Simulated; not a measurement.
# HgSnCu2S4Se, a composed functional: a self-consistent calculation at fixed positions

Program: an electronic-structure code (development build), plane waves with its own PAW datasets. The cell is a crystal's, with a point defect. It was generated, and needn't be a real material.

## Input

Lengths are in Å, energies in eV and positions fractional. Keys for the starting density, mixing and convergence are left out.

```yaml
crystal:
  lattice:
    - [0.002034, 5.805492, 0.003179]
    - [5.802906, 0.002034, 0.002779]
    - [2.899765, 2.900669, -5.647167]
  atoms:
    - { symbol: Hg, position: [0.024162, 0.046413, 0.985552] }
    - { symbol: Sn, position: [0.480133, 0.533774, 0.051593] }
    - { symbol: Cu, position: [0.271254, 0.746492, 0.504808] }
    - { symbol: Cu, position: [0.751352, 0.260921, 0.515776] }
    - { symbol: S, position: [0.605598, 0.635809, 0.272737] }
    - { symbol: S, position: [0.415514, 0.890111, 0.742951] }
    - { symbol: S, position: [0.1132, 0.100865, 0.292068] }
    - { symbol: S, position: [0.862473, 0.403661, 0.714758] }
    - { symbol: Se, position: [0.442519, 0.060459, 0.021665] }
kpoints:
  mp_grid: { grid: [4, 4, 3], shift: [0.0, 0.0, 0.0] }
magnetization:
  spin_polarized: false
scf:
  occupations: { method: methfessel_paxton, width: 0.0137 }
  lower_state_search: "off"
hamiltonian:
  pseudopotentials: { kind: paw }
  xc:
    exchange: { pbe: { weight: 1.0, kappa: 1.083, mu: 0.1946 } }
    correlation: pbesol
basis:
  ecutwfc: 420
```

## Result

- Free energy: -42121.2420 eV per cell, -4680.1380 eV per atom (its zero depends on the PAW datasets)
- Energy extrapolated to zero smearing: -42121.2420 eV per cell
- Valence electrons: 112
- k-points at the start of the run: 26
- Spin: not polarised

Electrons near each atom are the smooth valence density's integral over a sphere (radii in Å: Hg 1.40, Sn 1.40, Cu 1.40, S 1.32, Se 1.40). The spheres may overlap, only waves up to 11 Å⁻¹ are summed, and the values aren't ionic charges.

| Atom | Electrons |
|---|---|
| Hg 1 | 18.64 |
| Sn 2 | 12.41 |
| Cu 3 | 18.46 |
| Cu 4 | 18.57 |
| S 5 | 5.51 |
| S 6 | 5.39 |
| S 7 | 5.53 |
| S 8 | 5.36 |
| Se 9 | 15.35 |

Long-wave Fourier components of the smooth valence density, as its integral over the cell times exp(-iG·r), in electrons:

| h k l | d, Å | Re | Im |
|---|---|---|---|
| 0 0 1 | 5.650 | 4.09 | -1.64 |
| 1 0 0 | 5.166 | -10.7 | -7.64 |
| 0 1 0 | 5.164 | 16.7 | -6.49 |
| 1 0 1 | 5.162 | -8.71 | -3.09 |
| 0 1 1 | 5.160 | 22.1 | -4.77 |
| 1 1 1 | 4.106 | -21.3 | -2.36 |
| 1 -1 0 | 4.103 | -17.0 | -1.56 |
| 1 1 0 | 3.324 | 39.1 | -21.1 |
| 1 -1 -1 | 3.320 | 41.9 | 9.57 |
| 1 -1 1 | 3.320 | 42.7 | -18.4 |
| 1 1 2 | 3.319 | 39.4 | -1.01 |
| 1 0 -1 | 3.162 | -1.89 | -11.9 |
| 0 1 -1 | 3.161 | 14.6 | -7.69 |
| 1 0 2 | 3.158 | -2.86 | 2.79 |

This state isn't known to be the ground state.
